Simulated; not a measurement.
# NBiCa2La, r2SCAN: a self-consistent calculation at fixed positions

Program: an electronic-structure code (development build), plane waves with its own PAW datasets. The cell is a crystal's, with a point defect. It was generated, and needn't be a real material.

## Input

Lengths are in Å, energies in eV and positions fractional. Keys for the starting density, mixing and convergence are left out.

```yaml
crystal:
  lattice:
    - [4.807217, 0.024844, 0.031547]
    - [0.024844, 4.91148, -0.06069]
    - [0.031547, -0.06069, 4.873556]
  atoms:
    - { symbol: "N", position: [0.491217, 0.516113, 0.470803] }
    - { symbol: Bi, position: [0.988539, 0.99101, 0.002982] }
    - { symbol: Ca, position: [0.01773, 0.493242, 0.467613] }
    - { symbol: La, position: [0.47122, 0.971522, 0.457092] }
    - { symbol: Ca, position: [0.479154, 0.534386, 0.983249] }
kpoints:
  mp_grid: { grid: [4, 4, 4], shift: [0.0, 0.0, 0.0] }
magnetization:
  spin_polarized: false
scf:
  occupations: { method: fermi_dirac, width: 0.055 }
  lower_state_search: "off"
hamiltonian:
  pseudopotentials: { kind: paw }
  xc: r2scan
basis:
  ecutwfc: 500
```

## Result

- Free energy: -22708.9763 eV per cell, -4541.7953 eV per atom (its zero depends on the PAW datasets)
- Energy extrapolated to zero smearing: -22708.9664 eV per cell
- Valence electrons: 51
- k-points at the start of the run: 36
- Spin: not polarised

Electrons near each atom are the smooth valence density's integral over a sphere (radii in Å: N 1.02, Bi 1.40, Ca 1.40, La 1.40). The spheres may overlap, only waves up to 11 Å⁻¹ are summed, and the values aren't ionic charges.

| Atom | Electrons |
|---|---|
| N 1 | 4.91 |
| Bi 2 | 13.07 |
| Ca 3 | 8.62 |
| La 4 | 8.44 |
| Ca 5 | 8.59 |

Long-wave Fourier components of the smooth valence density, as its integral over the cell times exp(-iG·r), in electrons:

| h k l | d, Å | Re | Im |
|---|---|---|---|
| 0 1 0 | 4.910 | -0.88 | 3.77 |
| 0 0 1 | 4.872 | 0.29 | -3.73 |
| 1 0 0 | 4.807 | -0.03 | -2.55 |
| 0 1 -1 | 3.502 | 8.29 | 1.00 |
| 1 1 0 | 3.453 | 8.40 | -0.88 |
| 1 0 1 | 3.445 | 5.14 | 1.56 |
| 1 -1 0 | 3.417 | 7.74 | 3.83 |
| 0 1 1 | 3.416 | 8.43 | 0.74 |
| 1 0 -1 | 3.399 | 5.66 | 1.63 |
| 1 -1 1 | 2.833 | 17.8 | 2.41 |
| 1 1 -1 | 2.828 | 17.9 | -0.28 |
| 1 1 1 | 2.807 | 17.3 | 3.25 |
| 1 -1 -1 | 2.763 | 17.1 | -1.17 |
| 0 2 0 | 2.455 | 20.3 | -0.55 |

This state isn't known to be the ground state.
